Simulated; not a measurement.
# NiLaO2, r2SCAN: a self-consistent calculation at fixed positions

Program: an electronic-structure code (development build), plane waves with its own PAW datasets. The cell is a known structure type with other elements put in, then strained and with its atoms displaced. It was generated, and needn't be a real material.

## Input

Lengths are in Å, energies in eV and positions fractional. Keys for the starting density, mixing and convergence are left out.

```yaml
crystal:
  lattice:
    - [1.856919, 3.119613, 0.022347]
    - [-1.724456, 3.043136, 0.122396]
    - [-0.20098, -1.923258, 5.428394]
  atoms:
    - { symbol: Ni, position: [0.021223, 0.021759, 0.991004] }
    - { symbol: La, position: [0.489045, 0.510221, 0.502512] }
    - { symbol: O, position: [0.098415, 0.143459, 0.320062] }
    - { symbol: O, position: [0.878342, 0.89077, 0.672647] }
kpoints:
  mp_grid: { grid: [6, 6, 4], shift: [0.0, 0.5, 0.5] }
magnetization:
  spin_polarized: false
scf:
  occupations: { method: fermi_dirac }
  lower_state_search: "off"
hamiltonian:
  pseudopotentials: { kind: paw }
  xc: r2scan
basis:
  ecutwfc: 500
```

## Result

- Free energy: -13249.9361 eV per cell, -3312.4840 eV per atom (its zero depends on the PAW datasets)
- Energy extrapolated to zero smearing: -13249.8399 eV per cell
- Valence electrons: 41
- k-points at the start of the run: 72
- Spin: not polarised

Electrons near each atom are the smooth valence density's integral over a sphere (radii in Å: Ni 1.38, La 1.40, O 0.95). The spheres may overlap, only waves up to 11 Å⁻¹ are summed, and the values aren't ionic charges.

| Atom | Electrons |
|---|---|
| Ni 1 | 18.12 |
| La 2 | 8.60 |
| O 3 | 5.84 |
| O 4 | 5.88 |

Long-wave Fourier components of the smooth valence density, as its integral over the cell times exp(-iG·r), in electrons:

| h k l | d, Å | Re | Im |
|---|---|---|---|
| 0 0 1 | 5.465 | 3.50 | 0.92 |
| 1 0 0 | 3.081 | 16.4 | -1.59 |
| 0 1 0 | 3.022 | 15.7 | -2.27 |
| 1 1 -1 | 2.997 | 16.5 | -4.88 |
| 1 0 -1 | 2.969 | 19.3 | -2.09 |
| 1 1 0 | 2.928 | 17.6 | -3.58 |
| 0 1 -1 | 2.778 | 19.1 | -3.04 |
| 0 0 2 | 2.733 | 11.4 | 1.14 |
| 0 1 1 | 2.528 | 7.71 | -0.59 |
| 1 0 1 | 2.468 | 7.81 | -1.48 |
| 1 1 -2 | 2.404 | 7.28 | -3.89 |
| 1 0 -2 | 2.303 | 1.88 | -3.30 |
| 1 1 1 | 2.301 | 2.30 | -2.37 |
| 0 1 -2 | 2.149 | 2.26 | -1.67 |

This state isn't known to be the ground state.
